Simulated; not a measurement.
# MgCl2O2H4, a composed functional: a self-consistent calculation at fixed positions

Program: an electronic-structure code (development build), plane waves with its own PAW datasets. The cell is strained, with displaced atoms. It was generated, and needn't be a real material.

## Input

Lengths are in Å, energies in eV and positions fractional. Keys for the starting density, mixing and convergence are left out.

```yaml
crystal:
  lattice:
    - [3.658082, 4.328058, -0.008755]
    - [4.032424, -4.651568, 0.145638]
    - [0.524699, 0.040204, -3.646]
  atoms:
    - { symbol: Mg, position: [0.011555, 0.013068, 0.987479] }
    - { symbol: Cl, position: [0.235913, 0.238763, 0.452868] }
    - { symbol: Cl, position: [0.771272, 0.756869, 0.572737] }
    - { symbol: O, position: [0.234154, 0.765151, 0.99735] }
    - { symbol: O, position: [0.75174, 0.22947, 0.023515] }
    - { symbol: H, position: [0.395724, 0.761156, 0.849426] }
    - { symbol: H, position: [0.211245, 0.605043, 0.1701] }
    - { symbol: H, position: [0.612625, 0.231528, 0.150104] }
    - { symbol: H, position: [0.757023, 0.398286, 0.866399] }
kpoints:
  mp_grid: { grid: [3, 3, 5], shift: [0.5, 0.0, 0.5] }
magnetization:
  spin_polarized: false
scf:
  occupations: { method: fermi_dirac, width: 0.0125 }
  lower_state_search: "off"
hamiltonian:
  pseudopotentials: { kind: paw }
  xc: { exchange: r2scan, correlation: pbesol }
basis:
  ecutwfc: 500
```

## Result

- Free energy: -5312.2375 eV per cell, -590.2486 eV per atom (its zero depends on the PAW datasets)
- Energy extrapolated to zero smearing: -5312.2375 eV per cell
- Valence electrons: 40
- k-points at the start of the run: 23
- Spin: not polarised

Electrons near each atom are the smooth valence density's integral over a sphere (radii in Å: Mg 1.40, Cl 1.28, O 0.95, H 0.66). The spheres may overlap, only waves up to 11 Å⁻¹ are summed, and the values aren't ionic charges.

| Atom | Electrons |
|---|---|
| Mg 1 | 8.94 |
| Cl 2 | 6.29 |
| Cl 3 | 6.26 |
| O 4 | 5.88 |
| O 5 | 6.00 |
| H 6 | 0.91 |
| H 7 | 0.71 |
| H 8 | 1.33 |
| H 9 | 0.67 |

Long-wave Fourier components of the smooth valence density, as its integral over the cell times exp(-iG·r), in electrons:

| h k l | d, Å | Re | Im |
|---|---|---|---|
| 0 1 0 | 6.065 | 9.60 | -0.65 |
| 1 0 0 | 5.563 | 9.53 | -0.55 |
| 1 -1 0 | 4.476 | 5.98 | -0.65 |
| 1 1 0 | 3.805 | 9.82 | -0.45 |
| 0 0 1 | 3.653 | 10.5 | 0.55 |
| 0 1 1 | 3.244 | 3.46 | 0.16 |
| 1 0 1 | 3.225 | 4.20 | 0.45 |
| 0 2 0 | 3.033 | -9.91 | -1.72 |
| 0 1 -1 | 3.026 | 10.9 | -0.86 |
| 1 0 -1 | 2.907 | 8.26 | -0.78 |
| 1 -1 1 | 2.877 | -8.51 | 1.70 |
| 1 -2 0 | 2.864 | 5.98 | 0.64 |
| 1 1 1 | 2.820 | 22.6 | -1.06 |
| 1 -1 -1 | 2.786 | -8.45 | -1.76 |

This state isn't known to be the ground state.
